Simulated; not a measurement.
# P2Na2, PBE: a self-consistent calculation at fixed positions

Program: an electronic-structure code (development build), plane waves with its own PAW datasets. The cell is a known structure type with other elements put in, then strained and with its atoms displaced. It was generated, and needn't be a real material.

## Input

Lengths are in Å, energies in eV and positions fractional. Keys for the starting density, mixing and convergence are left out.

```yaml
crystal:
  lattice:
    - [-0.012703, 3.522185, 3.538999]
    - [3.52266, 0.036274, 3.490022]
    - [3.557298, 3.507846, 0.001636]
  atoms:
    - { symbol: P, position: [0.499157, 0.4781, 0.515447] }
    - { symbol: P, position: [0.766524, 0.764697, 0.725834] }
    - { symbol: Na, position: [0.012406, 0.007091, 0.981103] }
    - { symbol: Na, position: [0.267683, 0.22428, 0.238944] }
kpoints:
  mp_grid: { grid: [5, 5, 5], shift: [0.5, 0.0, 0.0] }
magnetization:
  spin_polarized: false
scf:
  occupations: { method: fermi_dirac }
  lower_state_search: "off"
hamiltonian:
  pseudopotentials: { kind: paw }
  xc: pbe
basis:
  ecutwfc: 420
```

## Result

- Free energy: -4483.5742 eV per cell, -1120.8936 eV per atom (its zero depends on the PAW datasets)
- Energy extrapolated to zero smearing: -4483.5459 eV per cell
- Valence electrons: 28
- k-points at the start of the run: 63
- Spin: not polarised

Electrons near each atom are the smooth valence density's integral over a sphere (radii in Å: P 1.39, Na 1.40). The spheres may overlap, only waves up to 11 Å⁻¹ are summed, and the values aren't ionic charges.

| Atom | Electrons |
|---|---|
| P 1 | 4.03 |
| P 2 | 4.03 |
| Na 3 | 8.27 |
| Na 4 | 8.27 |

Long-wave Fourier components of the smooth valence density, as its integral over the cell times exp(-iG·r), in electrons:

| h k l | d, Å | Re | Im |
|---|---|---|---|
| 1 0 0 | 4.092 | 3.92 | -5.02 |
| 1 1 1 | 4.073 | 3.46 | 4.27 |
| 0 0 1 | 4.070 | 4.53 | -3.35 |
| 0 1 0 | 4.017 | 5.95 | -5.12 |
| 0 1 1 | 3.546 | 0.17 | -1.14 |
| 1 1 0 | 3.513 | -0.02 | -0.39 |
| 1 0 1 | 3.497 | -0.01 | 0.24 |
| 1 0 -1 | 2.513 | 13.9 | -2.44 |
| 1 1 2 | 2.498 | 13.9 | 1.90 |
| 2 1 1 | 2.497 | 14.1 | -0.54 |
| 1 -1 0 | 2.482 | 14.0 | -1.99 |
| 1 2 1 | 2.479 | 13.8 | 1.44 |
| 0 1 -1 | 2.461 | 13.8 | -0.44 |
| 0 1 2 | 2.143 | 3.49 | 6.02 |

This state isn't known to be the ground state.
